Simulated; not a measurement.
# Ca4I2P2, PBE: a self-consistent calculation at fixed positions

Program: an electronic-structure code (development build), plane waves with its own PAW datasets. The cell is strained, with displaced atoms. It was generated, and needn't be a real material.

## Input

Lengths are in Å, energies in eV and positions fractional. Keys for the starting density, mixing and convergence are left out.

```yaml
crystal:
  lattice:
    - [6.448365, 3.757533, 0.24373]
    - [-2.126461, 3.717706, -0.072645]
    - [-1.866482, 1.245377, 7.213245]
  atoms:
    - { symbol: Ca, position: [0.139825, 0.652697, 0.671833] }
    - { symbol: Ca, position: [0.608578, 0.165167, 0.684503] }
    - { symbol: Ca, position: [0.353813, 0.817846, 0.304653] }
    - { symbol: Ca, position: [0.868181, 0.334677, 0.297653] }
    - { symbol: I, position: [0.994937, 0.039178, 0.981484] }
    - { symbol: I, position: [0.481755, 0.51602, 0.038385] }
    - { symbol: P, position: [0.248374, 0.259659, 0.481859] }
    - { symbol: P, position: [0.739089, 0.766608, 0.483882] }
kpoints:
  mp_grid: { grid: [3, 4, 3], shift: [0.0, 0.0, 0.5] }
magnetization:
  spin_polarized: false
scf:
  occupations: { method: fermi_dirac }
  lower_state_search: "off"
hamiltonian:
  pseudopotentials: { kind: paw }
  xc: pbe
basis:
  ecutwfc: 420
```

## Result

- Free energy: -23815.1360 eV per cell, -2976.8920 eV per atom (its zero depends on the PAW datasets)
- Energy extrapolated to zero smearing: -23815.1360 eV per cell
- Valence electrons: 84
- k-points at the start of the run: 19
- Spin: not polarised

Electrons near each atom are the smooth valence density's integral over a sphere (radii in Å: Ca 1.40, I 1.40, P 1.39). The spheres may overlap, only waves up to 11 Å⁻¹ are summed, and the values aren't ionic charges.

| Atom | Electrons |
|---|---|
| Ca 1 | 8.48 |
| Ca 2 | 8.43 |
| Ca 3 | 8.59 |
| Ca 4 | 8.47 |
| I 5 | 15.16 |
| I 6 | 15.18 |
| P 7 | 4.65 |
| P 8 | 4.52 |

Long-wave Fourier components of the smooth valence density, as the integral over the cell of the density times exp(-iG·r), in electrons:

| h k l | d, Å | Re | Im |
|---|---|---|---|
| 1 0 0 | 7.426 | -0.77 | -2.99 |
| 0 0 1 | 7.275 | 8.12 | -3.75 |
| 1 0 -1 | 5.492 | 0.81 | -3.22 |
| 1 0 1 | 4.945 | 0.67 | 3.37 |
| 0 1 0 | 4.146 | -1.30 | -1.78 |
| 0 1 1 | 4.069 | 1.71 | 2.32 |
| 2 0 0 | 3.713 | 15.7 | 3.08 |
| 1 1 0 | 3.672 | 25.5 | -1.40 |
| 0 0 2 | 3.638 | 8.89 | -3.99 |
| 1 -1 -1 | 3.607 | 20.9 | 6.43 |
| 1 -1 0 | 3.569 | 2.94 | 6.38 |
| 1 1 1 | 3.531 | 2.96 | -7.43 |
| 2 0 -1 | 3.457 | 4.50 | 3.68 |
| 1 0 -2 | 3.410 | 2.59 | -8.75 |

This state isn't known to be the ground state.
